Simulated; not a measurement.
# Cs2Ir2Cl6, r2SCAN: a self-consistent calculation at fixed positions

Program: an electronic-structure code (development build), plane waves with its own PAW datasets. The cell is a known structure type with other elements put in, then strained and with its atoms displaced. It was generated, and needn't be a real material.

## Input

Lengths are in Å, energies in eV and positions fractional. Keys for the starting density, mixing and convergence are left out.

```yaml
crystal:
  lattice:
    - [6.910163, -0.00827, 0.018636]
    - [-3.462243, 6.581806, -0.185347]
    - [0.015448, -0.168482, 6.006495]
  atoms:
    - { symbol: Cs, position: [0.330166, 0.698344, 0.757963] }
    - { symbol: Cs, position: [0.696363, 0.359109, 0.296061] }
    - { symbol: Ir, position: [0.989347, 0.994113, 0.987602] }
    - { symbol: Ir, position: [0.981418, 0.02413, 0.516266] }
    - { symbol: Cl, position: [0.131751, 0.284661, 0.26108] }
    - { symbol: Cl, position: [0.889793, 0.174292, 0.743331] }
    - { symbol: Cl, position: [0.671849, 0.862901, 0.29799] }
    - { symbol: Cl, position: [0.892932, 0.71388, 0.74375] }
    - { symbol: Cl, position: [0.178484, 0.850304, 0.277747] }
    - { symbol: Cl, position: [0.278059, 0.153042, 0.773055] }
kpoints:
  mp_grid: { grid: [3, 3, 3], shift: [0.0, 0.5, 0.0] }
magnetization:
  spin_polarized: false
scf:
  occupations: { method: fermi_dirac }
  lower_state_search: "off"
hamiltonian:
  pseudopotentials: { kind: paw }
  xc: r2scan
basis:
  ecutwfc: 500
```

## Result

- Free energy: -41777.7123 eV per cell, -4177.7712 eV per atom (its zero depends on the PAW datasets)
- Energy extrapolated to zero smearing: -41777.5967 eV per cell
- Valence electrons: 94
- k-points at the start of the run: 14
- Spin: not polarised

Electrons near each atom are the smooth valence density's integral over a sphere (radii in Å: Cs 1.40, Ir 1.40, Cl 1.28). The spheres may overlap, only waves up to 11 Å⁻¹ are summed, and the values aren't ionic charges.

| Atom | Electrons |
|---|---|
| Cs 1 | 6.69 |
| Cs 2 | 6.68 |
| Ir 3 | 16.11 |
| Ir 4 | 16.51 |
| Cl 5 | 6.35 |
| Cl 6 | 6.80 |
| Cl 7 | 6.32 |
| Cl 8 | 6.37 |
| Cl 9 | 6.23 |
| Cl 10 | 6.46 |

Long-wave Fourier components of the smooth valence density, as its integral over the cell times exp(-iG·r), in electrons:

| h k l | d, Å | Re | Im |
|---|---|---|---|
| 0 1 0 | 6.570 | 34.5 | -1.26 |
| 1 -1 0 | 6.121 | 29.2 | 4.97 |
| 1 0 0 | 6.111 | 36.0 | 0.24 |
| 0 0 1 | 6.000 | -4.33 | 3.11 |
| 0 1 -1 | 4.556 | 2.20 | -1.16 |
| 1 -1 1 | 4.351 | 0.32 | 0.71 |
| 1 0 -1 | 4.327 | -3.19 | -8.59 |
| 0 1 1 | 4.314 | -2.04 | 4.46 |
| 1 0 1 | 4.237 | 3.33 | 1.64 |
| 1 -1 -1 | 4.222 | 2.08 | -6.75 |
| 1 -2 0 | 3.703 | 21.7 | 10.5 |
| 1 1 0 | 3.696 | 24.2 | -4.26 |
| 2 -1 0 | 3.455 | 21.7 | 4.04 |
| 0 2 0 | 3.285 | 4.94 | -0.49 |

This state isn't known to be the ground state.
